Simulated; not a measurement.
# Au2Rb2Be6, LDA: a self-consistent calculation at fixed positions

Program: an electronic-structure code (development build), plane waves with its own PAW datasets. The cell is a known structure type with other elements put in, then strained and with its atoms displaced. It was generated, and needn't be a real material.

## Input

Lengths are in Å, energies in eV and positions fractional. Keys for the starting density, mixing and convergence are left out.

```yaml
crystal:
  lattice:
    - [2.64701, 3.113154, 4.504143]
    - [2.577024, -3.151588, 4.569951]
    - [6.734071, 0.076983, 0.014354]
  atoms:
    - { symbol: Au, position: [0.985992, 0.012902, 0.986394] }
    - { symbol: Au, position: [0.498614, 0.47699, 0.521799] }
    - { symbol: Rb, position: [0.68893, 0.762652, 0.770814] }
    - { symbol: Rb, position: [0.278625, 0.271028, 0.229928] }
    - { symbol: Be, position: [0.271022, 0.780702, 0.208023] }
    - { symbol: Be, position: [0.222533, 0.728628, 0.779671] }
    - { symbol: Be, position: [0.710337, 0.218646, 0.822125] }
    - { symbol: Be, position: [0.771612, 0.307635, 0.185141] }
    - { symbol: Be, position: [0.723713, 0.749359, 0.325613] }
    - { symbol: Be, position: [0.26713, 0.265769, 0.635819] }
kpoints:
  mp_grid: { grid: [4, 4, 3], shift: [0.5, 0.0, 0.0] }
magnetization:
  spin_polarized: false
scf:
  occupations: { method: fermi_dirac }
  lower_state_search: "off"
hamiltonian:
  pseudopotentials: { kind: paw }
  xc: lda
basis:
  ecutwfc: 420
```

## Result

- Free energy: -32593.8680 eV per cell, -3259.3868 eV per atom (its zero depends on the PAW datasets)
- Energy extrapolated to zero smearing: -32593.8301 eV per cell
- Valence electrons: 68
- k-points at the start of the run: 24
- Spin: not polarised

Electrons near each atom are the smooth valence density's integral over a sphere (radii in Å: Au 1.40, Rb 1.40, Be 1.31). The spheres may overlap, only waves up to 11 Å⁻¹ are summed, and the values aren't ionic charges.

| Atom | Electrons |
|---|---|
| Au 1 | 18.21 |
| Au 2 | 18.15 |
| Rb 3 | 7.56 |
| Rb 4 | 7.57 |
| Be 5 | 1.53 |
| Be 6 | 1.78 |
| Be 7 | 2.08 |
| Be 8 | 1.69 |
| Be 9 | 1.59 |
| Be 10 | 1.95 |

Long-wave Fourier components of the smooth valence density, as its integral over the cell times exp(-iG·r), in electrons:

| h k l | d, Å | Re | Im |
|---|---|---|---|
| 0 0 1 | 5.827 | 2.12 | 3.56 |
| 0 1 0 | 5.204 | -0.47 | -3.55 |
| 1 0 0 | 5.101 | -4.12 | 0.90 |
| 1 1 1 | 4.987 | 2.89 | 1.29 |
| 1 0 1 | 4.601 | 20.3 | 0.12 |
| 1 1 0 | 4.531 | 20.7 | 2.48 |
| 0 1 1 | 4.515 | 20.3 | 1.45 |
| 0 1 -1 | 3.457 | 34.0 | 0.27 |
| 1 0 -1 | 3.361 | 33.2 | 3.19 |
| 1 1 2 | 3.322 | 32.8 | 0.82 |
| 1 -1 0 | 3.131 | 31.1 | 2.06 |
| 1 2 1 | 3.057 | 30.8 | 1.14 |
| 2 1 1 | 3.040 | 29.8 | 3.10 |
| 1 0 2 | 2.949 | -0.62 | 5.91 |

This state isn't known to be the ground state.
